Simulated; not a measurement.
# N8, PBE: a self-consistent calculation at fixed positions

Program: an electronic-structure code (development build), plane waves with its own PAW datasets. The cell is strained, with displaced atoms. It was generated, and needn't be a real material.

## Input

Lengths are in Å, energies in eV and positions fractional. Keys for the starting density, mixing and convergence are left out.

```yaml
crystal:
  lattice:
    - [5.61686046, 0.03147649, -0.00591732]
    - [0.03147649, 5.64257213, -0.04951239]
    - [-0.00591732, -0.04951239, 5.65283002]
  atoms:
    - { symbol: "N", position: [0.04867574, 0.04693238, 0.05250065] }
    - { symbol: "N", position: [0.43437686, 0.95425817, 0.56447696] }
    - { symbol: "N", position: [0.55044238, 0.44654678, 0.94409878] }
    - { symbol: "N", position: [0.94381262, 0.5546523, 0.43344713] }
    - { symbol: "N", position: [0.9536196, 0.94555658, 0.93891309] }
    - { symbol: "N", position: [0.55014086, 0.07148102, 0.44571862] }
    - { symbol: "N", position: [0.44762114, 0.54686183, 0.04626672] }
    - { symbol: "N", position: [0.04592312, 0.45124124, 0.5573094] }
kpoints:
  mp_grid: { grid: [3, 3, 3], shift: [0.0, 0.0, 0.0] }
magnetization:
  spin_polarized: false
scf:
  occupations: { method: fermi_dirac }
  lower_state_search: "off"
hamiltonian:
  pseudopotentials: { kind: paw }
  xc: pbe
basis:
  ecutwfc: 420
```

## Result

- Free energy: -3069.8594 eV per cell, -383.7324 eV per atom (its zero depends on the PAW datasets)
- Energy extrapolated to zero smearing: -3069.8594 eV per cell
- Valence electrons: 40
- k-points at the start of the run: 14
- Spin: not polarised

Electrons near each atom are the smooth valence density's integral over a sphere (radii in Å: N 1.02). The spheres may overlap, only waves up to 11 Å⁻¹ are summed, and the values aren't ionic charges.

| Atom | Electrons |
|---|---|
| N 1 | 5.90 |
| N 2 | 5.31 |
| N 3 | 6.00 |
| N 4 | 5.61 |
| N 5 | 5.90 |
| N 6 | 5.31 |
| N 7 | 6.00 |
| N 8 | 5.61 |

Long-wave Fourier components of the smooth valence density, as its integral over the cell times exp(-iG·r), in electrons:

| h k l | d, Å | Re | Im |
|---|---|---|---|
| 0 0 1 | 5.652 | 0.32 | 0.50 |
| 0 1 0 | 5.642 | -0.19 | -0.48 |
| 1 0 0 | 5.617 | 0.22 | -0.24 |
| 0 1 -1 | 4.028 | 0.13 | 0.05 |
| 1 1 0 | 4.003 | 0.65 | 0.39 |
| 1 0 -1 | 3.988 | -0.46 | 0.31 |
| 1 0 1 | 3.980 | 0.20 | -0.39 |
| 0 1 1 | 3.958 | -0.13 | 0.94 |
| 1 -1 0 | 3.958 | 0.19 | -1.64 |
| 1 1 -1 | 3.288 | 22.8 | -0.19 |
| 1 -1 1 | 3.259 | 22.9 | 0.96 |
| 1 1 1 | 3.245 | 23.1 | 0.40 |
| 1 -1 -1 | 3.226 | 23.1 | 0.63 |
| 0 0 2 | 2.826 | 18.2 | 0.51 |

This state isn't known to be the ground state.
